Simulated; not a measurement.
# Bi4Ce4Mg2, PBEsol +U: a self-consistent calculation at fixed positions

Program: an electronic-structure code (development build), plane waves with its own PAW datasets. The cell is a known structure type with other elements put in, at an estimated volume. It was generated, and needn't be a real material.

## Input

Lengths are in Å, energies in eV and positions fractional. Keys for the starting density, mixing and convergence are left out.

```yaml
crystal:
  lattice:
    - [8.11575961, 0.0, 0.0]
    - [0.0, 8.11575961, 0.0]
    - [0.0, 0.0, 4.78338936]
  atoms:
    - { symbol: Bi, position: [0.38016, 0.88016, 0.0] }
    - { symbol: Bi, position: [0.11984, 0.38016, 0.0] }
    - { symbol: Bi, position: [0.61984, 0.11984, 0.0] }
    - { symbol: Bi, position: [0.88016, 0.61984, 0.0] }
    - { symbol: Ce, position: [0.17852, 0.67852, 0.5] }
    - { symbol: Ce, position: [0.32148, 0.17852, 0.5] }
    - { symbol: Ce, position: [0.82148, 0.32148, 0.5] }
    - { symbol: Ce, position: [0.67852, 0.82148, 0.5] }
    - { symbol: Mg, position: [0.0, 0.0, 0.0] }
    - { symbol: Mg, position: [0.5, 0.5, 0.0] }
kpoints:
  mp_grid: { grid: [3, 3, 4], shift: [0.5, 0.5, 0.0] }
magnetization:
  spin_polarized: false
scf:
  occupations: { method: gaussian, width: 0.2579 }
hamiltonian:
  pseudopotentials: { kind: paw }
  xc: pbesol
  hubbard: { projectors: atomic, sites: [{ species: Ce, l: f, u_eff: 6.29 }] }
basis:
  ecutwfc: 420
```

## Result

- Free energy: -78725.3510 eV per cell, -7872.5351 eV per atom (its zero depends on the PAW datasets)
- Energy extrapolated to zero smearing: -78725.0378 eV per cell
- Valence electrons: 128
- k-points at the start of the run: 19 (the crystal's symmetry wasn't imposed)
- Spin: not polarised

Electrons near each atom are the smooth valence density's integral over a sphere (radii in Å: Bi 1.40, Ce 1.40, Mg 1.40). The spheres may overlap, only waves up to 11 Å⁻¹ are summed, and the values aren't ionic charges.

| Atom | Electrons |
|---|---|
| Bi 1 | 13.04 |
| Bi 2 | 13.04 |
| Bi 3 | 13.04 |
| Bi 4 | 13.04 |
| Ce 5 | 9.29 |
| Ce 6 | 9.29 |
| Ce 7 | 9.29 |
| Ce 8 | 9.29 |
| Mg 9 | 8.75 |
| Mg 10 | 8.75 |

Eigenvalues of the Hubbard occupation matrices (for one spin):

- Ce 5 4f: 0.00 0.00 0.00 0.00 0.01 0.01 0.57
- Ce 6 4f: 0.00 0.00 0.00 0.00 0.01 0.01 0.57
- Ce 7 4f: 0.00 0.00 0.00 0.00 0.01 0.01 0.57
- Ce 8 4f: 0.00 0.00 0.00 0.00 0.01 0.01 0.57

Long-wave Fourier components of the smooth valence density, as its integral over the cell times exp(-iG·r), in electrons:

| h k l | d, Å | Re | Im |
|---|---|---|---|
| 1 1 0 | 5.739 | -15.3 | 0.00 |
| 1 -1 0 | 5.739 | -15.3 | 0.00 |
| 0 0 1 | 4.783 | 30.7 | 0.00 |
| 0 2 0 | 4.058 | 1.67 | 0.00 |
| 2 0 0 | 4.058 | 1.67 | 0.00 |
| 1 1 1 | 3.674 | -0.54 | 0.00 |
| 1 1 -1 | 3.674 | -0.54 | 0.00 |
| 1 -1 1 | 3.674 | -0.54 | 0.00 |
| 1 -1 -1 | 3.674 | -0.54 | 0.00 |
| 1 2 0 | 3.630 | 9.01 | 0.00 |
| 1 -2 0 | 3.630 | -9.01 | 0.00 |
| 2 1 0 | 3.630 | -9.01 | 0.00 |
| 2 -1 0 | 3.630 | 9.01 | 0.00 |
| 0 2 1 | 3.094 | 28.1 | -0.01 |

This state isn't known to be the ground state.
